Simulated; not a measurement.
# I2Ba2H2, LDA: a self-consistent calculation at fixed positions

Program: an electronic-structure code (development build), plane waves with its own PAW datasets. The cell is a known structure type with other elements put in, at an estimated volume, with no exact symmetry. It was generated, and needn't be a real material.

## Input

Lengths are in Å, energies in eV and positions fractional. Keys for the starting density, mixing and convergence are left out.

```yaml
crystal:
  lattice:
    - [4.76367439, -0.0387828, -0.01238639]
    - [-0.0387828, 4.7963392, -0.00689793]
    - [-0.02036109, -0.0113395, 7.77590416]
  atoms:
    - { symbol: I, position: [0.200676, 0.236233, 0.661915] }
    - { symbol: I, position: [0.713472, 0.797607, 0.342136] }
    - { symbol: Ba, position: [0.22247, 0.281784, 0.194453] }
    - { symbol: Ba, position: [0.679264, 0.760811, 0.82817] }
    - { symbol: H, position: [0.789588, 0.286636, 0.949621] }
    - { symbol: H, position: [0.213713, 0.725382, 0.970007] }
kpoints:
  mp_grid: { grid: [4, 4, 3], shift: [0.5, 0.0, 0.0] }
magnetization:
  spin_polarized: false
scf:
  occupations: { method: cold, width: 0.0799 }
  lower_state_search: "off"
hamiltonian:
  pseudopotentials: { kind: paw }
  xc: lda
basis:
  ecutwfc: 420
```

## Result

- Free energy: -26309.2169 eV per cell, -4384.8695 eV per atom (its zero depends on the PAW datasets)
- Energy extrapolated to zero smearing: -26309.2169 eV per cell
- Valence electrons: 56
- k-points at the start of the run: 24
- Spin: not polarised

Electrons near each atom are the smooth valence density's integral over a sphere (radii in Å: I 1.40, Ba 1.40, H 0.66). The spheres may overlap, only waves up to 11 Å⁻¹ are summed, and the values aren't ionic charges.

| Atom | Electrons |
|---|---|
| I 1 | 15.13 |
| I 2 | 15.13 |
| Ba 3 | 7.30 |
| Ba 4 | 7.34 |
| H 5 | 0.59 |
| H 6 | 0.60 |

Long-wave Fourier components of the smooth valence density, as its integral over the cell times exp(-iG·r), in electrons:

| h k l | d, Å | Re | Im |
|---|---|---|---|
| 0 0 1 | 7.776 | -8.07 | 0.33 |
| 0 1 0 | 4.796 | 4.02 | -0.43 |
| 1 0 0 | 4.763 | -0.06 | -0.22 |
| 0 1 -1 | 4.087 | -14.5 | 1.79 |
| 0 1 1 | 4.077 | 8.22 | -0.15 |
| 1 0 -1 | 4.071 | -12.1 | -2.83 |
| 1 0 1 | 4.052 | 10.5 | 3.00 |
| 0 0 2 | 3.888 | -15.4 | 2.08 |
| 1 -1 0 | 3.407 | 26.5 | 11.7 |
| 1 1 0 | 3.353 | -27.6 | -4.96 |
| 1 -1 -1 | 3.123 | -11.4 | -3.17 |
| 1 -1 1 | 3.119 | -7.11 | -2.50 |
| 1 1 -1 | 3.085 | 4.04 | -0.23 |
| 1 1 1 | 3.072 | 14.6 | 2.36 |

This state isn't known to be the ground state.
